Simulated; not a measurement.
# Si2Ni2La, r2SCAN with spin-orbit coupling: a self-consistent calculation at fixed positions

Program: an electronic-structure code (development build), plane waves with its own PAW datasets. The cell is a known structure type with other elements put in, at an estimated volume. It was generated, and needn't be a real material.

## Input

Lengths are in Å, energies in eV and positions fractional. Keys for the starting density, mixing and convergence are left out.

```yaml
crystal:
  lattice:
    - [0.0, 3.965389, 0.0]
    - [3.965389, 0.0, 0.0]
    - [1.982694, 1.982694, -4.56378]
  atoms:
    - { symbol: Si, position: [0.375, 0.375, 0.25] }
    - { symbol: Si, position: [0.625, 0.625, 0.75] }
    - { symbol: Ni, position: [0.75, 0.25, 0.5] }
    - { symbol: Ni, position: [0.25, 0.75, 0.5] }
    - { symbol: La, position: [0.0, 0.0, 0.0] }
kpoints:
  mp_grid: { grid: [5, 5, 4], shift: [0.5, 0.5, 0.0] }
magnetization:
  noncollinear: true
  spin_orbit: true
scf:
  occupations: { method: fermi_dirac }
hamiltonian:
  pseudopotentials: { kind: paw_fr }
  xc: r2scan
basis:
  ecutwfc: 500
```

## Result

- Free energy: -19219.2831 eV per cell, -3843.8566 eV per atom (its zero depends on the PAW datasets)
- Energy extrapolated to zero smearing: -19219.2219 eV per cell
- Valence electrons: 55
- k-points at the start of the run: 33
- Spin: spinor wavefunctions, with every site's spin moment under 0.01 μB

Electrons near each atom are the smooth valence density's integral over a sphere (radii in Å: Si 1.40, Ni 1.38, La 1.40). The spheres may overlap, only waves up to 11 Å⁻¹ are summed, and the values aren't ionic charges.

| Atom | Electrons |
|---|---|
| Si 1 | 3.99 |
| Si 2 | 3.99 |
| Ni 3 | 18.20 |
| Ni 4 | 18.20 |
| La 5 | 8.44 |

Long-wave Fourier components of the smooth valence density, as its integral over the cell times exp(-iG·r), in electrons:

| h k l | d, Å | Re | Im |
|---|---|---|---|
| 0 0 1 | 4.564 | -24.8 | 0.00 |
| 0 1 0 | 3.637 | 2.94 | 0.00 |
| 0 1 1 | 3.637 | 2.94 | 0.00 |
| 1 0 0 | 3.637 | 2.94 | 0.00 |
| 1 0 1 | 3.637 | 2.94 | 0.00 |
| 1 -1 0 | 2.804 | -21.1 | 0.00 |
| 1 1 1 | 2.804 | -21.1 | 0.00 |
| 0 1 2 | 2.414 | 3.17 | 0.00 |
| 0 1 -1 | 2.414 | 3.16 | 0.00 |
| 1 0 2 | 2.414 | 3.17 | 0.00 |
| 1 0 -1 | 2.414 | 3.16 | 0.00 |
| 1 1 0 | 2.389 | 26.4 | 0.00 |
| 1 1 2 | 2.389 | 26.4 | 0.00 |
| 1 -1 1 | 2.389 | 26.4 | 0.00 |

This state isn't known to be the ground state.
